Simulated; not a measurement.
# S2TlOs2, r2SCAN: a self-consistent calculation at fixed positions

Program: an electronic-structure code (development build), plane waves with its own PAW datasets. The cell is a known structure type with other elements put in, then strained and with its atoms displaced. It was generated, and needn't be a real material.

## Input

Lengths are in Å, energies in eV and positions fractional. Keys for the starting density, mixing and convergence are left out.

```yaml
crystal:
  lattice:
    - [0.017078, 3.743086, -0.005541]
    - [3.74495, 0.017078, 0.019062]
    - [1.848007, 1.889676, -6.538875]
  atoms:
    - { symbol: S, position: [0.326816, 0.346941, 0.31526] }
    - { symbol: S, position: [0.611165, 0.666978, 0.68333] }
    - { symbol: Tl, position: [0.997625, 0.014067, 0.001356] }
    - { symbol: Os, position: [0.771901, 0.252777, 0.49752] }
    - { symbol: Os, position: [0.250437, 0.770355, 0.511792] }
kpoints:
  mp_grid: { grid: [5, 5, 3], shift: [0.5, 0.0, 0.5] }
magnetization:
  spin_polarized: false
scf:
  occupations: { method: gaussian, width: 0.0353 }
  lower_state_search: "off"
hamiltonian:
  pseudopotentials: { kind: paw }
  xc: r2scan
basis:
  ecutwfc: 500
```

## Result

- Free energy: -36063.6239 eV per cell, -7212.7248 eV per atom (its zero depends on the PAW datasets)
- Energy extrapolated to zero smearing: -36063.6236 eV per cell
- Valence electrons: 57
- k-points at the start of the run: 38
- Spin: not polarised

Electrons near each atom are the smooth valence density's integral over a sphere (radii in Å: S 1.32, Tl 1.40, Os 1.40). The spheres may overlap, only waves up to 11 Å⁻¹ are summed, and the values aren't ionic charges.

| Atom | Electrons |
|---|---|
| S 1 | 6.21 |
| S 2 | 6.43 |
| Tl 3 | 11.18 |
| Os 4 | 15.80 |
| Os 5 | 15.88 |

Long-wave Fourier components of the smooth valence density, as its integral over the cell times exp(-iG·r), in electrons:

| h k l | d, Å | Re | Im |
|---|---|---|---|
| 0 0 1 | 6.545 | -21.0 | 0.71 |
| 0 1 0 | 3.610 | 5.77 | -0.65 |
| 1 0 1 | 3.602 | 4.64 | -0.48 |
| 1 0 0 | 3.596 | 5.47 | -0.77 |
| 0 1 1 | 3.591 | 2.24 | -0.42 |
| 0 0 2 | 3.273 | 23.2 | -1.33 |
| 0 1 -1 | 2.856 | 11.0 | -0.75 |
| 1 0 2 | 2.845 | 10.7 | 0.95 |
| 1 0 -1 | 2.837 | 8.93 | 1.07 |
| 0 1 2 | 2.828 | 13.5 | -1.18 |
| 1 1 1 | 2.659 | -5.73 | 2.99 |
| 1 -1 0 | 2.635 | -5.90 | 1.59 |
| 1 1 0 | 2.468 | 18.8 | -2.73 |
| 1 1 2 | 2.459 | 18.0 | -3.71 |

This state isn't known to be the ground state.
